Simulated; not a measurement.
# O2Gd2S, PBE +U: a self-consistent calculation at fixed positions

Program: an electronic-structure code (development build), plane waves with its own PAW datasets. The cell is strained, with displaced atoms. It was generated, and needn't be a real material.

## Input

Lengths are in Å, energies in eV and positions fractional. Keys for the starting density, mixing and convergence are left out.

```yaml
crystal:
  lattice:
    - [1.883155, 3.347437, 0.01752]
    - [-1.962637, 3.393326, -0.056217]
    - [0.1276, -0.038662, 6.580028]
  atoms:
    - { symbol: O, position: [0.288621, 0.364904, 0.343775] }
    - { symbol: O, position: [0.619787, 0.699579, 0.622035] }
    - { symbol: Gd, position: [0.648731, 0.691473, 0.266616] }
    - { symbol: Gd, position: [0.325241, 0.312996, 0.714618] }
    - { symbol: S, position: [0.942569, 0.041116, 0.011288] }
kpoints:
  mp_grid: { grid: [5, 5, 3], shift: [0.5, 0.0, 0.0] }
magnetization:
  spin_polarized: true
scf:
  occupations: { method: gaussian, width: 0.0598 }
hamiltonian:
  pseudopotentials: { kind: paw }
  xc: pbe
  hubbard:
    projectors: all-electron-ortho-atomic
    sites: [{ species: Gd, l: f, u_eff: 7.02 }]
basis:
  ecutwfc: 420
```

## Result

- Free energy: -20711.1010 eV per cell, -4142.2202 eV per atom (its zero depends on the PAW datasets)
- Energy extrapolated to zero smearing: -20711.1010 eV per cell
- Valence electrons: 54
- k-points at the start of the run: 38
- Spin: collinear
- Total spin moment of the cell: about 0.0 μB

Electrons near each atom are the smooth valence density's integral over a sphere (radii in Å: O 0.95, Gd 1.40, S 1.32). The spheres may overlap, only waves up to 11 Å⁻¹ are summed, and the values aren't ionic charges. The spin moments are the program's own, from other spheres that don't overlap.

| Atom | Electrons | Spin moment, μB |
|---|---|---|
| O 1 | 5.71 | 0.02 |
| O 2 | 5.72 | -0.03 |
| Gd 3 | 15.84 | -6.81 |
| Gd 4 | 15.74 | 6.79 |
| S 5 | 5.49 | 0.00 |

Long-wave Fourier components of the smooth valence density, as the integral over the cell of the density times exp(-iG·r), in electrons:

| h k l | d, Å | Re | Im |
|---|---|---|---|
| 0 0 1 | 6.576 | -7.19 | -1.50 |
| 0 1 0 | 3.372 | -10.2 | 0.31 |
| 1 1 0 | 3.369 | -15.2 | -1.02 |
| 1 0 0 | 3.305 | -13.6 | -1.26 |
| 0 0 2 | 3.288 | -19.6 | -3.27 |
| 0 1 -1 | 3.050 | -6.52 | -2.02 |
| 1 1 -1 | 3.012 | 18.2 | 0.69 |
| 1 0 1 | 2.986 | 18.8 | 2.32 |
| 1 1 1 | 2.986 | -2.81 | -0.02 |
| 0 1 1 | 2.954 | 19.4 | 0.34 |
| 1 0 -1 | 2.921 | -4.23 | 2.36 |
| 0 1 -2 | 2.402 | 7.03 | 0.72 |
| 1 1 -2 | 2.366 | 13.4 | -0.78 |
| 1 0 2 | 2.364 | 11.3 | 4.45 |

This state isn't known to be the ground state.
